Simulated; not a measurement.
# Si2Cr6, PBE: a self-consistent calculation at fixed positions

Program: an electronic-structure code (development build), plane waves with its own PAW datasets. The cell is disordered. It was generated, and needn't be a real material.

## Input

Lengths are in Å, energies in eV and positions fractional. Keys for the starting density, mixing and convergence are left out.

```yaml
crystal:
  lattice:
    - [4.424273, -0.014348, 0.048282]
    - [-0.447299, 4.752487, 0.117577]
    - [0.513195, 0.429484, 4.656778]
  atoms:
    - { symbol: Si, position: [0.366739, 0.826605, 0.354525] }
    - { symbol: Si, position: [0.737635, 0.962327, 0.557948] }
    - { symbol: Cr, position: [0.902903, 0.618505, 0.306978] }
    - { symbol: Cr, position: [0.720997, 0.533231, 0.857228] }
    - { symbol: Cr, position: [0.204608, 0.325013, 0.79124] }
    - { symbol: Cr, position: [0.757792, 0.021532, 0.022591] }
    - { symbol: Cr, position: [0.256707, 0.818735, 0.863708] }
    - { symbol: Cr, position: [0.44532, 0.302141, 0.308527] }
kpoints:
  mp_grid: { grid: [4, 4, 4], shift: [0.5, 0.0, 0.5] }
magnetization:
  spin_polarized: false
scf:
  occupations: { method: fermi_dirac, width: 0.0832 }
  lower_state_search: "off"
hamiltonian:
  pseudopotentials: { kind: paw }
  xc: pbe
basis:
  ecutwfc: 420
```

## Result

- Free energy: -21533.5489 eV per cell, -2691.6936 eV per atom (its zero depends on the PAW datasets)
- Energy extrapolated to zero smearing: -21533.4317 eV per cell
- Valence electrons: 92
- k-points at the start of the run: 32
- Spin: not polarised

Electrons near each atom are the smooth valence density's integral over a sphere (radii in Å: Si 1.40, Cr 1.40). The spheres may overlap, only waves up to 11 Å⁻¹ are summed, and the values aren't ionic charges.

| Atom | Electrons |
|---|---|
| Si 1 | 4.46 |
| Si 2 | 4.34 |
| Cr 3 | 14.09 |
| Cr 4 | 14.01 |
| Cr 5 | 13.76 |
| Cr 6 | 14.30 |
| Cr 7 | 14.03 |
| Cr 8 | 13.94 |

Long-wave Fourier components of the smooth valence density, as the integral over the cell of the density times exp(-iG·r), in electrons:

| h k l | d, Å | Re | Im |
|---|---|---|---|
| 0 1 0 | 4.719 | -9.14 | 0.70 |
| 0 0 1 | 4.638 | 17.6 | 4.67 |
| 1 0 0 | 4.366 | -1.86 | 3.63 |
| 0 1 1 | 3.522 | 5.81 | 3.14 |
| 1 0 1 | 3.410 | 12.7 | 8.48 |
| 1 -1 0 | 3.398 | 3.86 | -12.2 |
| 0 1 -1 | 3.129 | 8.94 | 3.98 |
| 1 1 0 | 3.042 | -9.00 | 8.12 |
| 1 0 -1 | 2.990 | -10.1 | 2.84 |
| 1 1 1 | 2.764 | 25.8 | 2.15 |
| 1 -1 1 | 2.764 | -13.9 | 7.76 |
| 1 -1 -1 | 2.719 | 7.14 | 7.44 |
| 1 1 -1 | 2.368 | -9.62 | -7.16 |
| 0 2 0 | 2.360 | -0.47 | 4.54 |

This state isn't known to be the ground state. Spin polarisation was switched off, and a magnetic state may lie much lower.
